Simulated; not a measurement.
# SrO6Cu, r2SCAN: a self-consistent calculation at fixed positions

Program: an electronic-structure code (development build), plane waves with its own PAW datasets. The cell is a known structure type with other elements put in, at an estimated volume. It was generated, and needn't be a real material.

## Input

Lengths are in Å, energies in eV and positions fractional. Keys for the starting density, mixing and convergence are left out.

```yaml
crystal:
  lattice:
    - [3.33436758, 1.92509649, 2.14599336]
    - [-3.33436758, 1.92509649, 2.14599336]
    - [0.0, -3.85019298, 2.14599336]
  atoms:
    - { symbol: Sr, position: [0.5, 0.5, 0.5] }
    - { symbol: O, position: [0.263, 0.888, 0.263] }
    - { symbol: O, position: [0.263, 0.263, 0.888] }
    - { symbol: O, position: [0.888, 0.263, 0.263] }
    - { symbol: O, position: [0.737, 0.112, 0.737] }
    - { symbol: O, position: [0.112, 0.737, 0.737] }
    - { symbol: O, position: [0.737, 0.737, 0.112] }
    - { symbol: Cu, position: [0.0, 0.0, 0.0], spin: 1.0 }
kpoints:
  mp_grid: { grid: [4, 4, 4], shift: [0.5, 0.5, 0.5] }
magnetization:
  spin_polarized: true
scf:
  occupations: { method: fermi_dirac, width: 0.0836 }
hamiltonian:
  pseudopotentials: { kind: paw }
  xc: r2scan
basis:
  ecutwfc: 500
```

## Result

- Free energy: -13581.8386 eV per cell, -1697.7298 eV per atom (its zero depends on the PAW datasets)
- Energy extrapolated to zero smearing: -13581.8048 eV per cell
- Valence electrons: 65
- k-points at the start of the run: 10
- Spin: collinear
- Total spin moment of the cell: about -5.0 μB

Electrons near each atom are the smooth valence density's integral over a sphere (radii in Å: Sr 1.40, O 0.95, Cu 1.40). The spheres may overlap, only waves up to 11 Å⁻¹ are summed, and the values aren't ionic charges. The spin moments are the program's own, from other spheres that don't overlap.

| Atom | Electrons | Spin moment, μB |
|---|---|---|
| Sr 1 | 8.17 | 0.01 |
| O 2 | 5.52 | -0.72 |
| O 3 | 5.52 | -0.72 |
| O 4 | 5.52 | -0.72 |
| O 5 | 5.52 | -0.72 |
| O 6 | 5.52 | -0.72 |
| O 7 | 5.52 | -0.72 |
| Cu 8 | 22.90 | 0.06 |

Long-wave Fourier components of the smooth valence density, as its integral over the cell times exp(-iG·r), in electrons:

| h k l | d, Å | Re | Im |
|---|---|---|---|
| 0 1 0 | 4.299 | 15.7 | 0.00 |
| 1 0 0 | 4.299 | 15.7 | 0.00 |
| 0 0 1 | 4.299 | 15.7 | 0.00 |
| 1 -1 0 | 3.334 | 16.2 | 0.00 |
| 0 1 -1 | 3.334 | 16.2 | 0.00 |
| 1 0 -1 | 3.334 | 16.2 | 0.00 |
| 0 1 1 | 2.812 | 19.5 | 0.00 |
| 1 0 1 | 2.812 | 19.5 | 0.00 |
| 1 1 0 | 2.812 | 19.5 | 0.00 |
| 1 1 -1 | 2.635 | 16.4 | 0.00 |
| 1 -1 1 | 2.635 | 16.4 | 0.00 |
| 1 -1 -1 | 2.635 | 16.4 | 0.00 |
| 0 2 0 | 2.150 | 2.68 | 0.00 |
| 2 0 0 | 2.150 | 2.68 | 0.00 |

This state isn't known to be the ground state.
